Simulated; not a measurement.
# S4Fe2K2, r2SCAN +U: a self-consistent calculation at fixed positions

Program: an electronic-structure code (development build), plane waves with its own PAW datasets. The cell matches entry 1527168 of the Crystallography Open Database, at 0.970 times its volume per atom.

## Input

Lengths are in Å, energies in eV and positions fractional. Keys for the starting density, mixing and convergence are left out.

```yaml
crystal:
  lattice:
    - [3.48879702, 5.58207524, 0.0]
    - [3.48879702, -5.58207524, 0.0]
    - [2.04526643, 0.0, -4.93771175]
  atoms:
    - { symbol: S, position: [0.306, 0.084, 0.9] }
    - { symbol: S, position: [0.916, 0.694, 0.6] }
    - { symbol: S, position: [0.694, 0.916, 0.1] }
    - { symbol: S, position: [0.084, 0.306, 0.4] }
    - { symbol: Fe, position: [0.992, 0.008, 0.75] }
    - { symbol: Fe, position: [0.008, 0.992, 0.25] }
    - { symbol: K, position: [0.355, 0.645, 0.75] }
    - { symbol: K, position: [0.645, 0.355, 0.25] }
kpoints:
  mp_grid: { grid: [3, 3, 4], shift: [0.5, 0.5, 0.0] }
magnetization:
  spin_polarized: true
scf:
  occupations: { method: fermi_dirac }
hamiltonian:
  pseudopotentials: { kind: paw }
  xc: r2scan
  hubbard:
    projectors: all-electron-ortho-atomic
    sites: [{ species: Fe, l: d, u_eff: 5.57 }]
basis:
  ecutwfc: 500
```

## Result

- Free energy: -15682.5795 eV per cell, -1960.3224 eV per atom (its zero depends on the PAW datasets)
- Energy extrapolated to zero smearing: -15682.5795 eV per cell
- Valence electrons: 74
- k-points at the start of the run: 19 (the crystal's symmetry wasn't imposed)
- Spin: collinear
- Total spin moment of the cell: about 0.0 μB

Electrons near each atom are the smooth valence density's integral over a sphere (radii in Å: S 1.32, Fe 1.40, K 1.40). The spheres may overlap, only waves up to 11 Å⁻¹ are summed, and the values aren't ionic charges. The spin moments are the program's own, from other spheres that don't overlap.

| Atom | Electrons | Spin moment, μB |
|---|---|---|
| S 1 | 5.49 | -0.01 |
| S 2 | 5.49 | -0.01 |
| S 3 | 5.49 | 0.01 |
| S 4 | 5.49 | 0.01 |
| Fe 5 | 15.85 | 3.62 |
| Fe 6 | 15.85 | -3.62 |
| K 7 | 7.82 | 0.00 |
| K 8 | 7.82 | 0.00 |

Long-wave Fourier components of the smooth valence density, as its integral over the cell times exp(-iG·r), in electrons:

| h k l | d, Å | Re | Im |
|---|---|---|---|
| 0 1 0 | 5.583 | 24.3 | 0.00 |
| 1 0 0 | 5.583 | 24.3 | 0.00 |
| 1 -1 0 | 5.582 | 27.9 | 0.00 |
| 0 1 1 | 4.515 | -2.89 | 0.00 |
| 1 0 1 | 4.515 | 2.89 | 0.00 |
| 1 -1 1 | 3.698 | -5.64 | 0.00 |
| 1 -1 -1 | 3.698 | 5.64 | 0.00 |
| 1 1 0 | 3.223 | 25.0 | 0.00 |
| 1 -2 0 | 3.223 | 30.8 | 0.00 |
| 2 -1 0 | 3.223 | 30.8 | 0.00 |
| 0 1 -1 | 3.208 | 14.6 | 0.00 |
| 1 0 -1 | 3.208 | -14.6 | 0.00 |
| 1 -2 -1 | 2.972 | 4.53 | 0.00 |
| 2 -1 1 | 2.972 | -4.53 | 0.00 |

This state isn't known to be the ground state.
